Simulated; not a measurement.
# Yb3Rh3Tl3, BLYP: a self-consistent calculation at fixed positions

Program: an electronic-structure code (development build), plane waves with its own PAW datasets. The cell is a known structure type with other elements put in, then strained and with its atoms displaced. It was generated, and needn't be a real material.

## Input

Lengths are in Å, energies in eV and positions fractional. Keys for the starting density, mixing and convergence are left out.

```yaml
crystal:
  lattice:
    - [3.761124, 6.500482, 0.007352]
    - [-3.749992, 6.494055, -0.003014]
    - [0.005236, 0.001265, 3.802151]
  atoms:
    - { symbol: Yb, position: [0.594081, 0.416382, 0.500934] }
    - { symbol: Yb, position: [0.424848, 0.978599, 0.511542] }
    - { symbol: Yb, position: [0.997211, 0.568854, 0.524945] }
    - { symbol: Rh, position: [0.018489, 0.986904, 0.468849] }
    - { symbol: Rh, position: [0.334345, 0.340807, 0.999935] }
    - { symbol: Rh, position: [0.672023, 0.661562, 0.010058] }
    - { symbol: Tl, position: [0.228289, 0.766391, 0.995319] }
    - { symbol: Tl, position: [0.752495, 0.997472, 0.002444] }
    - { symbol: Tl, position: [0.989292, 0.242172, 0.988122] }
kpoints:
  mp_grid: { grid: [3, 3, 5], shift: [0.0, 0.0, 0.5] }
magnetization:
  spin_polarized: false
scf:
  occupations: { method: fermi_dirac }
  lower_state_search: "off"
hamiltonian:
  pseudopotentials: { kind: paw }
  xc: blyp
basis:
  ecutwfc: 420
```

## Result

- Free energy: -95124.3983 eV per cell, -10569.3776 eV per atom (its zero depends on the PAW datasets)
- Energy extrapolated to zero smearing: -95124.2001 eV per cell
- Valence electrons: 162
- k-points at the start of the run: 23
- Spin: not polarised

Electrons near each atom are the smooth valence density's integral over a sphere (radii in Å: Yb 1.40, Rh 1.40, Tl 1.40). The spheres may overlap, only waves up to 11 Å⁻¹ are summed, and the values aren't ionic charges.

| Atom | Electrons |
|---|---|
| Yb 1 | 22.13 |
| Yb 2 | 22.13 |
| Yb 3 | 22.15 |
| Rh 4 | 16.70 |
| Rh 5 | 16.26 |
| Rh 6 | 16.38 |
| Tl 7 | 11.67 |
| Tl 8 | 11.54 |
| Tl 9 | 11.60 |

Long-wave Fourier components of the smooth valence density, as its integral over the cell times exp(-iG·r), in electrons:

| h k l | d, Å | Re | Im |
|---|---|---|---|
| 1 0 0 | 6.508 | -2.61 | 1.98 |
| 0 1 0 | 6.498 | -5.28 | 2.64 |
| 1 1 0 | 6.497 | -2.95 | -4.72 |
| 0 0 1 | 3.802 | -16.7 | 1.84 |
| 1 -1 0 | 3.756 | 3.58 | -18.5 |
| 2 1 0 | 3.755 | 9.36 | 14.9 |
| 1 2 0 | 3.749 | 12.0 | -19.1 |
| 1 0 1 | 3.287 | -0.16 | 0.21 |
| 0 1 -1 | 3.285 | -1.55 | 1.70 |
| 1 1 1 | 3.283 | -1.88 | 0.10 |
| 1 1 -1 | 3.281 | -1.05 | 10.1 |
| 1 0 -1 | 3.279 | -2.46 | -0.14 |
| 0 1 1 | 3.279 | -1.72 | -4.80 |
| 2 0 0 | 3.254 | 25.6 | -4.35 |

This state isn't known to be the ground state.
